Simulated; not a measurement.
# Ti2I2O8, a composed functional: a self-consistent calculation at fixed positions

Program: an electronic-structure code (development build), plane waves with its own PAW datasets. The cell is a known structure type with other elements put in, at an estimated volume. It was generated, and needn't be a real material.

## Input

Lengths are in Å, energies in eV and positions fractional. Keys for the starting density, mixing and convergence are left out.

```yaml
crystal:
  lattice:
    - [5.373065, 0.0, 0.0]
    - [0.0, 6.562505, 0.0]
    - [-0.030399, 0.0, 5.599436]
  atoms:
    - { symbol: Ti, position: [0.0, 0.8119, 0.25] }
    - { symbol: Ti, position: [0.0, 0.1881, 0.75] }
    - { symbol: I, position: [0.5, 0.69182, 0.75] }
    - { symbol: I, position: [0.5, 0.30818, 0.25] }
    - { symbol: O, position: [0.2538, 0.6236, 0.4014] }
    - { symbol: O, position: [0.7462, 0.6236, 0.0986] }
    - { symbol: O, position: [0.7462, 0.3764, 0.5986] }
    - { symbol: O, position: [0.2538, 0.3764, 0.9014] }
    - { symbol: O, position: [0.7835, 0.895, 0.5603] }
    - { symbol: O, position: [0.2165, 0.895, 0.9397] }
    - { symbol: O, position: [0.2165, 0.105, 0.4397] }
    - { symbol: O, position: [0.7835, 0.105, 0.0603] }
kpoints:
  mp_grid: { grid: [4, 3, 3], shift: [0.0, 0.0, 0.0] }
magnetization:
  spin_polarized: false
scf:
  occupations: { method: fermi_dirac, width: 0.0131 }
  lower_state_search: "off"
hamiltonian:
  pseudopotentials: { kind: paw }
  xc: { exchange: { b88: 0.58, rpbe: 0.42 }, correlation: pbesol }
basis:
  ecutwfc: 420
```

## Result

- Free energy: -24649.1421 eV per cell, -2054.0952 eV per atom (its zero depends on the PAW datasets)
- Energy extrapolated to zero smearing: -24649.1408 eV per cell
- Valence electrons: 106
- k-points at the start of the run: 14
- Spin: not polarised

Electrons near each atom are the smooth valence density's integral over a sphere (radii in Å: Ti 1.40, I 1.40, O 0.95). The spheres may overlap, only waves up to 11 Å⁻¹ are summed, and the values aren't ionic charges.

| Atom | Electrons |
|---|---|
| Ti 1 | 10.73 |
| Ti 2 | 10.73 |
| I 3 | 14.60 |
| I 4 | 14.60 |
| O 5 | 5.48 |
| O 6 | 5.48 |
| O 7 | 5.48 |
| O 8 | 5.48 |
| O 9 | 5.47 |
| O 10 | 5.47 |
| O 11 | 5.47 |
| O 12 | 5.47 |

Long-wave Fourier components of the smooth valence density, as its integral over the cell times exp(-iG·r), in electrons:

| h k l | d, Å | Re | Im |
|---|---|---|---|
| 0 1 0 | 6.562 | -0.86 | 0.00 |
| 1 0 0 | 5.373 | -4.02 | 0.00 |
| 0 1 1 | 4.260 | -3.11 | 0.00 |
| 0 1 -1 | 4.260 | 3.11 | 0.00 |
| 1 1 0 | 4.157 | 19.0 | 0.00 |
| 1 -1 0 | 4.157 | 19.0 | 0.00 |
| 1 1 -1 | 3.345 | -33.3 | 0.00 |
| 1 -1 -1 | 3.345 | 33.3 | 0.00 |
| 1 1 1 | 3.331 | 32.6 | 0.00 |
| 1 -1 1 | 3.331 | -32.6 | 0.00 |
| 0 2 0 | 3.281 | -21.5 | 0.00 |
| 0 2 1 | 2.831 | 6.12 | 0.00 |
| 0 2 -1 | 2.831 | -6.12 | 0.00 |
| 1 2 0 | 2.800 | 4.97 | 0.00 |

This state isn't known to be the ground state.
